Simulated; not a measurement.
# Ge12K3, PBE: a self-consistent calculation at fixed positions

Program: an electronic-structure code (development build), plane waves with its own PAW datasets. The cell is a known structure type with other elements put in, at an estimated volume. It was generated, and needn't be a real material.

## Input

Lengths are in Å, energies in eV and positions fractional. Keys for the starting density, mixing and convergence are left out.

```yaml
crystal:
  lattice:
    - [8.304749, 0.0, 0.0]
    - [-2.838404, 7.363548, 0.0]
    - [-0.031799, -1.02701, 5.103097]
  atoms:
    - { symbol: Ge, position: [0.1249, 0.2961, 0.7952] }
    - { symbol: Ge, position: [0.8751, 0.7039, 0.2048] }
    - { symbol: Ge, position: [0.7685, 0.8321, 0.6086] }
    - { symbol: Ge, position: [0.2315, 0.1679, 0.3914] }
    - { symbol: K, position: [0.3286, 0.62065, 0.05828] }
    - { symbol: K, position: [0.6714, 0.37935, 0.94172] }
    - { symbol: Ge, position: [0.5489, 0.5729, 0.7271] }
    - { symbol: Ge, position: [0.4511, 0.4271, 0.2729] }
    - { symbol: K, position: [0.0, 0.0, 0.0] }
    - { symbol: Ge, position: [0.563, 0.9144, 0.3405] }
    - { symbol: Ge, position: [0.437, 0.0856, 0.6595] }
    - { symbol: Ge, position: [0.099, 0.6317, 0.4021] }
    - { symbol: Ge, position: [0.901, 0.3683, 0.5979] }
    - { symbol: Ge, position: [0.2148, 0.8378, 0.822] }
    - { symbol: Ge, position: [0.7852, 0.1622, 0.178] }
kpoints:
  mp_grid: { grid: [3, 3, 4], shift: [0.5, 0.5, 0.0] }
magnetization:
  spin_polarized: false
scf:
  occupations: { method: fermi_dirac, width: 0.0219 }
  lower_state_search: "off"
hamiltonian:
  pseudopotentials: { kind: paw }
  xc: pbe
basis:
  ecutwfc: 420
```

## Result

- Free energy: -56135.7538 eV per cell, -3742.3836 eV per atom (its zero depends on the PAW datasets)
- Energy extrapolated to zero smearing: -56135.7461 eV per cell
- Valence electrons: 195
- k-points at the start of the run: 19
- Spin: not polarised

Electrons near each atom are the smooth valence density's integral over a sphere (radii in Å: Ge 1.40, K 1.40). The spheres may overlap, only waves up to 11 Å⁻¹ are summed, and the values aren't ionic charges.

| Atom | Electrons |
|---|---|
| Ge 1 | 12.94 |
| Ge 2 | 12.94 |
| Ge 3 | 13.01 |
| Ge 4 | 13.01 |
| K 5 | 8.43 |
| K 6 | 8.43 |
| Ge 7 | 13.01 |
| Ge 8 | 13.01 |
| K 9 | 8.39 |
| Ge 10 | 13.03 |
| Ge 11 | 13.03 |
| Ge 12 | 13.05 |
| Ge 13 | 13.05 |
| Ge 14 | 12.92 |
| Ge 15 | 12.92 |

Long-wave Fourier components of the smooth valence density, as its integral over the cell times exp(-iG·r), in electrons:

| h k l | d, Å | Re | Im |
|---|---|---|---|
| 1 0 0 | 7.725 | -0.12 | 0.00 |
| 0 1 0 | 7.219 | -3.15 | 0.00 |
| 1 -1 0 | 6.625 | 6.10 | 0.00 |
| 0 0 1 | 5.103 | -17.3 | 0.00 |
| 0 1 -1 | 4.619 | -6.69 | 0.00 |
| 1 1 0 | 4.513 | -6.89 | 0.00 |
| 1 0 -1 | 4.419 | -5.28 | 0.00 |
| 1 -1 1 | 4.286 | 8.63 | 0.00 |
| 1 0 1 | 4.113 | 14.4 | 0.00 |
| 2 -1 0 | 4.086 | -22.3 | 0.00 |
| 2 0 0 | 3.863 | -1.37 | 0.00 |
| 1 -2 0 | 3.858 | -17.9 | 0.00 |
| 1 -1 -1 | 3.836 | 1.86 | 0.00 |
| 0 1 1 | 3.826 | 1.04 | 0.00 |

This state isn't known to be the ground state.
